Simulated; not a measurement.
# Cd2Eu2Ca, PBE: a self-consistent calculation at fixed positions

Program: an electronic-structure code (development build), plane waves with its own PAW datasets. The cell is a known structure type with other elements put in, at an estimated volume. It was generated, and needn't be a real material.

## Input

Lengths are in Å, energies in eV and positions fractional. Keys for the starting density, mixing and convergence are left out.

```yaml
crystal:
  lattice:
    - [2.422584, 4.196037, 0.0]
    - [-2.422584, 4.196037, 0.0]
    - [0.0, 0.0, 7.917562]
  atoms:
    - { symbol: Cd, position: [0.3333, 0.3334, 0.6297] }
    - { symbol: Cd, position: [0.6667, 0.6666, 0.3703] }
    - { symbol: Eu, position: [0.3333, 0.3334, 0.2387] }
    - { symbol: Eu, position: [0.6667, 0.6666, 0.7613] }
    - { symbol: Ca, position: [0.0, 0.0, 0.0] }
kpoints:
  mp_grid: { grid: [4, 4, 3], shift: [0.0, 0.0, 0.5] }
magnetization:
  spin_polarized: false
scf:
  occupations: { method: fermi_dirac }
  lower_state_search: "off"
hamiltonian:
  pseudopotentials: { kind: paw }
  xc: pbe
basis:
  ecutwfc: 420
```

## Result

- Free energy: -35843.7473 eV per cell, -7168.7495 eV per atom (its zero depends on the PAW datasets)
- Energy extrapolated to zero smearing: -35842.8261 eV per cell
- Valence electrons: 84
- k-points at the start of the run: 17
- Spin: not polarised

Electrons near each atom are the smooth valence density's integral over a sphere (radii in Å: Cd 1.40, Eu 1.40, Ca 1.40). The spheres may overlap, only waves up to 11 Å⁻¹ are summed, and the values aren't ionic charges.

| Atom | Electrons |
|---|---|
| Cd 1 | 18.82 |
| Cd 2 | 18.82 |
| Eu 3 | 14.81 |
| Eu 4 | 14.81 |
| Ca 5 | 8.47 |

Long-wave Fourier components of the smooth valence density, as its integral over the cell times exp(-iG·r), in electrons:

| h k l | d, Å | Re | Im |
|---|---|---|---|
| 0 0 1 | 7.918 | -14.7 | 0.00 |
| 0 1 0 | 4.196 | -21.3 | 0.00 |
| 1 1 0 | 4.196 | -21.2 | 0.00 |
| 1 0 0 | 4.196 | -21.2 | 0.00 |
| 0 0 2 | 3.959 | -18.4 | 0.00 |
| 0 1 1 | 3.708 | 15.7 | 0.00 |
| 0 1 -1 | 3.708 | 16.3 | 0.00 |
| 1 0 1 | 3.708 | 15.7 | 0.00 |
| 1 0 -1 | 3.708 | 16.3 | 0.00 |
| 1 1 1 | 3.708 | 16.3 | 0.00 |
| 1 1 -1 | 3.708 | 15.7 | 0.00 |
| 0 1 2 | 2.880 | -9.35 | 0.00 |
| 0 1 -2 | 2.880 | 40.1 | 0.00 |
| 1 0 2 | 2.880 | -9.38 | 0.00 |

This state isn't known to be the ground state.
